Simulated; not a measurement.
# Rb2I6S, B3LYP5: a self-consistent calculation at fixed positions

Program: an electronic-structure code (development build), plane waves with its own PAW datasets. The cell is a known structure type with other elements put in, then strained and with its atoms displaced. It was generated, and needn't be a real material.

## Input

Lengths are in Å, energies in eV and positions fractional. Keys for the starting density, mixing and convergence are left out.

```yaml
crystal:
  lattice:
    - [-0.000977, 5.59904, 5.657545]
    - [5.640118, 0.008421, 5.648147]
    - [5.626049, 5.575573, 0.02249]
  atoms:
    - { symbol: Rb, position: [0.243589, 0.249694, 0.260452] }
    - { symbol: Rb, position: [0.751505, 0.75032, 0.746415] }
    - { symbol: I, position: [0.240575, 0.233452, 0.769185] }
    - { symbol: I, position: [0.751704, 0.768796, 0.237586] }
    - { symbol: I, position: [0.760644, 0.235108, 0.239953] }
    - { symbol: I, position: [0.240287, 0.758903, 0.754771] }
    - { symbol: I, position: [0.238823, 0.764846, 0.241484] }
    - { symbol: I, position: [0.759148, 0.239854, 0.765252] }
    - { symbol: S, position: [0.998498, 0.002113, 0.000917] }
kpoints:
  mp_grid: { grid: [2, 2, 2], shift: [0, 0, 0] }
magnetization:
  spin_polarized: false
scf:
  occupations: { method: gaussian, width: 0.0562 }
hamiltonian:
  pseudopotentials: { kind: paw }
  xc: b3lyp5
basis:
  ecutwfc: 420
```

## Result

The hybrid ran on the mesh above. Its free energy and density were then corrected to a 3×3×3 mesh, by adding the change that a BLYP run showed between the two meshes.

- Free energy: -52595.4006 eV per cell, -5843.9334 eV per atom (its zero depends on the PAW datasets)
- Valence electrons: 126
- k-points at the start of the run: 8
- Spin: not polarised

Electrons near each atom are the smooth valence density's integral over a sphere (radii in Å: Rb 1.40, I 1.40, S 1.32). The spheres may overlap, only waves up to 11 Å⁻¹ are summed, and the values aren't ionic charges.

| Atom | Electrons |
|---|---|
| Rb 1 | 7.43 |
| Rb 2 | 7.44 |
| I 3 | 15.08 |
| I 4 | 15.08 |
| I 5 | 15.08 |
| I 6 | 15.08 |
| I 7 | 15.09 |
| I 8 | 15.09 |
| S 9 | 5.11 |

Long-wave Fourier components of the smooth valence density, as its integral over the cell times exp(-iG·r), in electrons:

| h k l | d, Å | Re | Im |
|---|---|---|---|
| 1 0 0 | 6.502 | 10.1 | 0.06 |
| 1 1 1 | 6.500 | 10.1 | -0.02 |
| 0 1 0 | 6.487 | 12.8 | -0.03 |
| 0 0 1 | 6.465 | 10.8 | -0.09 |
| 1 1 0 | 5.641 | 19.9 | -0.51 |
| 0 1 1 | 5.633 | 19.8 | -2.65 |
| 1 0 1 | 5.583 | 19.7 | 1.00 |
| 1 2 1 | 3.991 | -9.88 | -2.23 |
| 1 0 -1 | 3.982 | -10.1 | 0.50 |
| 2 1 1 | 3.980 | -10.1 | 0.90 |
| 1 -1 0 | 3.971 | -9.99 | 1.03 |
| 1 1 2 | 3.960 | -10.1 | -0.94 |
| 0 1 -1 | 3.957 | -9.57 | -0.23 |
| 2 2 1 | 3.405 | 1.33 | -0.05 |

This state isn't known to be the ground state.
